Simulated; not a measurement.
# C2H2, a composed functional: a self-consistent calculation at fixed positions

Program: an electronic-structure code (development build), plane waves with its own PAW datasets. The system is an isolated atom, molecule or cluster in a periodic box.

## Input

Lengths are in Å, energies in eV and positions fractional. Keys for the starting density, mixing and convergence are left out.

```yaml
crystal:
  lattice:
    - [11.658574, 0.0, 0.0]
    - [0.0, 10.540355, 0.0]
    - [0.0, 0.0, 12.638719]
  atoms:
    - { symbol: C, position: [0.470537565, 0.49198036, 0.464293526] }
    - { symbol: C, position: [0.527398609, 0.519717116, 0.538203722] }
    - { symbol: H, position: [0.425673075, 0.470832435, 0.392661724] }
    - { symbol: H, position: [0.574326925, 0.529167565, 0.607338276] }
kpoints:
  mp_grid: { grid: [1, 1, 1], shift: [0.0, 0.0, 0.0] }
magnetization:
  spin_polarized: false
scf:
  occupations: { method: fermi_dirac }
  lower_state_search: "off"
hamiltonian:
  pseudopotentials: { kind: paw }
  xc: { exchange: r2scan, correlation: pbe }
basis:
  ecutwfc: 500
```

## Result

- Free energy: -533.0687 eV per cell, -133.2672 eV per atom (its zero depends on the PAW datasets)
- Energy extrapolated to zero smearing: -533.0687 eV per cell
- Valence electrons: 10
- k-points at the start of the run: 1
- Spin: not polarised

Electrons near each atom are the smooth valence density's integral over a sphere (radii in Å: C 1.06, H 0.66). The spheres may overlap, only waves up to 11 Å⁻¹ are summed, and the values aren't ionic charges.

| Atom | Electrons |
|---|---|
| C 1 | 4.58 |
| C 2 | 4.61 |
| H 3 | 0.86 |
| H 4 | 0.90 |

Long-wave Fourier components of the smooth valence density, as its integral over the cell times exp(-iG·r), in electrons:

| h k l | d, Å | Re | Im |
|---|---|---|---|
| 0 0 1 | 12.639 | -9.14 | 0.06 |
| 1 0 0 | 11.659 | -9.34 | -0.05 |
| 0 1 0 | 10.540 | -9.47 | 0.29 |
| 1 0 1 | 8.569 | 7.83 | -0.01 |
| 1 0 -1 | 8.569 | 9.26 | 0.11 |
| 0 1 1 | 8.095 | 8.34 | -0.33 |
| 0 1 -1 | 8.095 | 8.97 | -0.22 |
| 1 1 0 | 7.819 | 8.61 | -0.23 |
| 1 -1 0 | 7.819 | 9.07 | 0.33 |
| 1 1 1 | 6.649 | -6.94 | 0.25 |
| 1 1 -1 | 6.649 | -8.87 | 0.17 |
| 1 -1 1 | 6.649 | -7.90 | -0.24 |
| 1 -1 -1 | 6.649 | -8.69 | -0.38 |
| 0 0 2 | 6.319 | 6.93 | -0.11 |

This state isn't known to be the ground state.
